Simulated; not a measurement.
# Pd4Se4As4, PBE: a self-consistent calculation at fixed positions

Program: an electronic-structure code (development build), plane waves with its own PAW datasets. The cell is a crystal's, with a point defect. It was generated, and needn't be a real material. It carries a charge of +1 e.

## Input

Lengths are in Å, energies in eV and positions fractional. Keys for the starting density, mixing and convergence are left out.

```yaml
crystal:
  lattice:
    - [6.122302, -0.002656, 0.022853]
    - [-0.002656, 6.010264, -0.008885]
    - [0.022853, -0.008885, 5.956085]
  atoms:
    - { symbol: Pd, position: [0.006789, 0.997299, 0.038178] }
    - { symbol: Pd, position: [0.503832, 0.996789, 0.50714] }
    - { symbol: Se, position: [0.495583, 0.503968, 0.990574] }
    - { symbol: Pd, position: [0.008684, 0.447537, 0.520639] }
    - { symbol: As, position: [0.626733, 0.627528, 0.599358] }
    - { symbol: As, position: [0.881951, 0.415408, 0.122296] }
    - { symbol: As, position: [0.132329, 0.866527, 0.370636] }
    - { symbol: As, position: [0.352905, 0.123934, 0.866158] }
    - { symbol: Pd, position: [0.423592, 0.384338, 0.393523] }
    - { symbol: Se, position: [0.091045, 0.626125, 0.871373] }
    - { symbol: Se, position: [0.889809, 0.137641, 0.63461] }
    - { symbol: Se, position: [0.66045, 0.879881, 0.119876] }
kpoints:
  mp_grid: { grid: [3, 3, 3], shift: [0.5, 0.0, 0.5] }
magnetization:
  spin_polarized: false
scf:
  occupations: { method: fermi_dirac }
  lower_state_search: "off"
hamiltonian:
  pseudopotentials: { kind: paw }
  xc: pbe
total_charge: 1
basis:
  ecutwfc: 420
```

## Result

- Free energy: -69204.9527 eV per cell, -5767.0794 eV per atom (its zero depends on the PAW datasets)
- Energy extrapolated to zero smearing: -69204.8608 eV per cell
- Valence electrons: 195
- k-points at the start of the run: 14
- Spin: not polarised

Electrons near each atom are the smooth valence density's integral over a sphere (radii in Å: Pd 1.40, Se 1.40, As 1.40). The spheres may overlap, only waves up to 11 Å⁻¹ are summed, and the values aren't ionic charges.

| Atom | Electrons |
|---|---|
| Pd 1 | 17.71 |
| Pd 2 | 17.51 |
| Se 3 | 15.09 |
| Pd 4 | 17.74 |
| As 5 | 14.14 |
| As 6 | 14.04 |
| As 7 | 14.02 |
| As 8 | 13.94 |
| Pd 9 | 17.42 |
| Se 10 | 15.18 |
| Se 11 | 15.32 |
| Se 12 | 15.10 |

Long-wave Fourier components of the smooth valence density, as the integral over the cell of the density times exp(-iG·r), in electrons:

| h k l | d, Å | Re | Im |
|---|---|---|---|
| 1 0 0 | 6.122 | 4.32 | 2.57 |
| 0 1 0 | 6.010 | -2.06 | -2.40 |
| 0 0 1 | 5.956 | -5.34 | -0.07 |
| 1 -1 0 | 4.291 | 4.18 | -1.10 |
| 1 1 0 | 4.287 | -1.89 | -2.18 |
| 1 0 1 | 4.285 | 13.3 | 3.61 |
| 1 0 -1 | 4.253 | 6.25 | -1.69 |
| 0 1 -1 | 4.237 | -1.83 | 11.1 |
| 0 1 1 | 4.224 | 8.09 | 6.06 |
| 1 -1 1 | 3.494 | 14.6 | -12.0 |
| 1 1 1 | 3.485 | 14.6 | -1.19 |
| 1 1 -1 | 3.474 | 7.95 | 12.0 |
| 1 -1 -1 | 3.469 | 21.1 | 0.80 |
| 2 0 0 | 3.061 | 51.8 | -2.03 |

This state isn't known to be the ground state.
